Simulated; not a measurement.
# F4SbCu3, a composed functional: a self-consistent calculation at fixed positions

Program: an electronic-structure code (development build), plane waves with its own PAW datasets. The cell is a known structure type with other elements put in, at an estimated volume. It was generated, and needn't be a real material.

## Input

Lengths are in Å, energies in eV and positions fractional. Keys for the starting density, mixing and convergence are left out.

```yaml
crystal:
  lattice:
    - [0.0, 4.789074, 0.0]
    - [4.789074, 0.0, 0.0]
    - [2.394537, 2.394537, -4.780679]
  atoms:
    - { symbol: F, position: [0.61685, 0.61685, 0.25784] }
    - { symbol: F, position: [0.38315, 0.87469, 0.74216] }
    - { symbol: F, position: [0.12531, 0.12531, 0.25784] }
    - { symbol: F, position: [0.87469, 0.38315, 0.74216] }
    - { symbol: Sb, position: [0.0, 0.0, 0.0] }
    - { symbol: Cu, position: [0.25, 0.75, 0.5] }
    - { symbol: Cu, position: [0.75, 0.25, 0.5] }
    - { symbol: Cu, position: [0.5, 0.5, 0.0] }
kpoints:
  mp_grid: { grid: [4, 4, 4], shift: [0.0, 0.0, 0.0] }
magnetization:
  spin_polarized: false
scf:
  occupations: { method: fermi_dirac }
  lower_state_search: "off"
hamiltonian:
  pseudopotentials: { kind: paw }
  xc: { exchange: r2scan, correlation: pbesol }
basis:
  ecutwfc: 500
```

## Result

- Free energy: -29655.1324 eV per cell, -3706.8916 eV per atom (its zero depends on the PAW datasets)
- Energy extrapolated to zero smearing: -29655.1063 eV per cell
- Valence electrons: 100
- k-points at the start of the run: 13
- Spin: not polarised

Electrons near each atom are the smooth valence density's integral over a sphere (radii in Å: F 0.96, Sb 1.40, Cu 1.40). The spheres may overlap, only waves up to 11 Å⁻¹ are summed, and the values aren't ionic charges.

| Atom | Electrons |
|---|---|
| F 1 | 6.79 |
| F 2 | 6.79 |
| F 3 | 6.79 |
| F 4 | 6.79 |
| Sb 5 | 13.01 |
| Cu 6 | 18.52 |
| Cu 7 | 18.52 |
| Cu 8 | 18.44 |

Long-wave Fourier components of the smooth valence density, as its integral over the cell times exp(-iG·r), in electrons:

| h k l | d, Å | Re | Im |
|---|---|---|---|
| 0 0 1 | 4.781 | -6.54 | 0.00 |
| 0 1 0 | 4.282 | -5.91 | 0.00 |
| 0 1 1 | 4.282 | -5.91 | 0.00 |
| 1 0 0 | 4.282 | -5.91 | 0.00 |
| 1 0 1 | 4.282 | -5.91 | 0.00 |
| 1 1 1 | 3.386 | -5.73 | 0.00 |
| 1 -1 0 | 3.386 | -5.73 | 0.00 |
| 1 1 0 | 2.763 | 50.5 | -20.6 |
| 1 1 2 | 2.763 | 50.5 | 20.6 |
| 1 -1 1 | 2.763 | 50.5 | -20.6 |
| 1 -1 -1 | 2.763 | 50.5 | 20.6 |
| 0 1 2 | 2.653 | -5.47 | 0.00 |
| 0 1 -1 | 2.653 | -5.47 | 0.00 |
| 1 0 2 | 2.653 | -5.47 | 0.00 |

This state isn't known to be the ground state.
